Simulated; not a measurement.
# Se4HgPb2, PBE: a self-consistent calculation at fixed positions

Program: an electronic-structure code (development build), plane waves with its own PAW datasets. The cell is a known structure type with other elements put in, then strained and with its atoms displaced. It was generated, and needn't be a real material.

## Input

Lengths are in Å, energies in eV and positions fractional. Keys for the starting density, mixing and convergence are left out.

```yaml
crystal:
  lattice:
    - [-0.001212, 5.458179, -0.063947]
    - [5.913799, -0.001212, -0.00096]
    - [2.957277, 2.79394, -6.162967]
  atoms:
    - { symbol: Se, position: [0.383306, 0.442153, 0.739539] }
    - { symbol: Se, position: [0.563584, 0.103819, 0.267589] }
    - { symbol: Se, position: [0.946268, 0.873961, 0.696655] }
    - { symbol: Se, position: [0.080719, 0.609441, 0.250752] }
    - { symbol: Hg, position: [0.009145, 0.987447, 0.972194] }
    - { symbol: Pb, position: [0.739094, 0.332881, 0.488129] }
    - { symbol: Pb, position: [0.524986, 0.522078, 0.956264] }
kpoints:
  mp_grid: { grid: [4, 4, 3], shift: [0.0, 0.0, 0.5] }
magnetization:
  spin_polarized: false
scf:
  occupations: { method: fermi_dirac }
  lower_state_search: "off"
hamiltonian:
  pseudopotentials: { kind: paw }
  xc: pbe
basis:
  ecutwfc: 420
```

## Result

- Free energy: -59497.6361 eV per cell, -8499.6623 eV per atom (its zero depends on the PAW datasets)
- Energy extrapolated to zero smearing: -59497.5806 eV per cell
- Valence electrons: 112
- k-points at the start of the run: 26
- Spin: not polarised

Electrons near each atom are the smooth valence density's integral over a sphere (radii in Å: Se 1.40, Hg 1.40, Pb 1.40). The spheres may overlap, only waves up to 11 Å⁻¹ are summed, and the values aren't ionic charges.

| Atom | Electrons |
|---|---|
| Se 1 | 15.45 |
| Se 2 | 14.88 |
| Se 3 | 15.00 |
| Se 4 | 15.61 |
| Hg 5 | 18.64 |
| Pb 6 | 12.53 |
| Pb 7 | 12.36 |

Long-wave Fourier components of the smooth valence density, as its integral over the cell times exp(-iG·r), in electrons:

| h k l | d, Å | Re | Im |
|---|---|---|---|
| 0 0 1 | 6.129 | 9.57 | 4.52 |
| 0 1 1 | 5.327 | 2.58 | 6.64 |
| 0 1 0 | 5.326 | -2.42 | -1.36 |
| 1 0 1 | 5.027 | 8.57 | -8.78 |
| 1 0 0 | 4.944 | 7.29 | 5.43 |
| 1 -1 0 | 4.011 | 14.9 | -13.9 |
| 1 1 1 | 4.010 | 14.6 | 22.2 |
| 1 -1 1 | 3.382 | 21.1 | 53.2 |
| 1 1 2 | 3.381 | 35.1 | -40.0 |
| 0 1 2 | 3.362 | 12.1 | -9.92 |
| 0 1 -1 | 3.361 | 10.9 | 10.4 |
| 1 -1 -1 | 3.332 | 29.5 | -44.0 |
| 1 1 0 | 3.330 | 29.0 | 36.1 |
| 1 0 2 | 3.307 | 4.29 | 6.84 |

This state isn't known to be the ground state.
